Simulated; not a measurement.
# Ni2Cr2O8, PBE +U: a self-consistent calculation at fixed positions

Program: an electronic-structure code (development build), plane waves with its own PAW datasets. The cell matches entry 1008105 of the Crystallography Open Database, at 0.981 times its volume per atom.

## Input

Lengths are in Å, energies in eV and positions fractional. Keys for the starting density, mixing and convergence are left out.

```yaml
crystal:
  lattice:
    - [2.72467141, 4.08402608, 0.0]
    - [2.72467141, -4.08402608, 0.0]
    - [0.0, 0.0, -6.08827926]
  atoms:
    - { symbol: Ni, position: [0.0, 0.0, 0.0], spin: -2.0 }
    - { symbol: Ni, position: [0.0, 0.0, 0.5], spin: -2.0 }
    - { symbol: Cr, position: [0.35, 0.65, 0.75], spin: 3.0 }
    - { symbol: Cr, position: [0.65, 0.35, 0.25], spin: 3.0 }
    - { symbol: O, position: [0.239, 0.761, 0.964], spin: 0.0 }
    - { symbol: O, position: [0.761, 0.239, 0.464], spin: 0.0 }
    - { symbol: O, position: [0.761, 0.239, 0.036], spin: 0.0 }
    - { symbol: O, position: [0.239, 0.761, 0.536], spin: 0.0 }
    - { symbol: O, position: [0.737, 0.799, 0.75], spin: 0.0 }
    - { symbol: O, position: [0.263, 0.201, 0.25], spin: 0.0 }
    - { symbol: O, position: [0.799, 0.737, 0.25], spin: 0.0 }
    - { symbol: O, position: [0.201, 0.263, 0.75], spin: 0.0 }
kpoints:
  mp_grid: { grid: [4, 4, 3], shift: [0.5, 0.5, 0.0] }
magnetization:
  spin_polarized: true
scf:
  occupations: { method: fermi_dirac, width: 0.1305 }
hamiltonian:
  pseudopotentials: { kind: paw }
  xc: pbe
  hubbard:
    projectors: all-electron-ortho-atomic
    sites:
      - { species: Cr, l: d, u_eff: 6.7 }
      - { species: Ni, l: d, u_eff: 3.17 }
basis:
  ecutwfc: 420
```

## Result

- Free energy: -22953.5145 eV per cell, -1912.7929 eV per atom (its zero depends on the PAW datasets)
- Energy extrapolated to zero smearing: -22953.4971 eV per cell
- Valence electrons: 112
- k-points at the start of the run: 12
- Spin: collinear
- Total spin moment of the cell: about -4.0 μB

Electrons near each atom are the smooth valence density's integral over a sphere (radii in Å: Ni 1.38, Cr 1.40, O 0.95). The spheres may overlap, only waves up to 11 Å⁻¹ are summed, and the values aren't ionic charges. The spin moments are the program's own, from other spheres that don't overlap.

| Atom | Electrons | Spin moment, μB |
|---|---|---|
| Ni 1 | 18.02 | -1.46 |
| Ni 2 | 18.02 | -1.46 |
| Cr 3 | 16.57 | -0.67 |
| Cr 4 | 16.57 | -0.67 |
| O 5 | 5.77 | 0.13 |
| O 6 | 5.77 | 0.13 |
| O 7 | 5.77 | 0.13 |
| O 8 | 5.77 | 0.13 |
| O 9 | 5.71 | 0.07 |
| O 10 | 5.71 | 0.07 |
| O 11 | 5.71 | 0.07 |
| O 12 | 5.71 | 0.07 |

Long-wave Fourier components of the smooth valence density, as its integral over the cell times exp(-iG·r), in electrons:

| h k l | d, Å | Re | Im |
|---|---|---|---|
| 0 1 0 | 4.533 | 21.6 | 0.00 |
| 1 0 0 | 4.533 | 21.6 | 0.00 |
| 1 -1 0 | 4.084 | 22.1 | 0.00 |
| 0 1 1 | 3.636 | -20.4 | 0.00 |
| 0 1 -1 | 3.636 | 20.4 | 0.00 |
| 1 0 1 | 3.636 | 20.4 | 0.00 |
| 1 0 -1 | 3.636 | -20.4 | 0.00 |
| 1 -1 1 | 3.392 | -25.3 | 0.00 |
| 1 -1 -1 | 3.392 | 25.3 | 0.00 |
| 0 0 2 | 3.044 | 6.52 | 0.00 |
| 1 1 0 | 2.725 | 43.0 | 0.00 |
| 0 1 2 | 2.527 | 33.4 | 0.00 |
| 0 1 -2 | 2.527 | 33.4 | 0.00 |
| 1 0 2 | 2.527 | 33.4 | 0.00 |

This state isn't known to be the ground state.
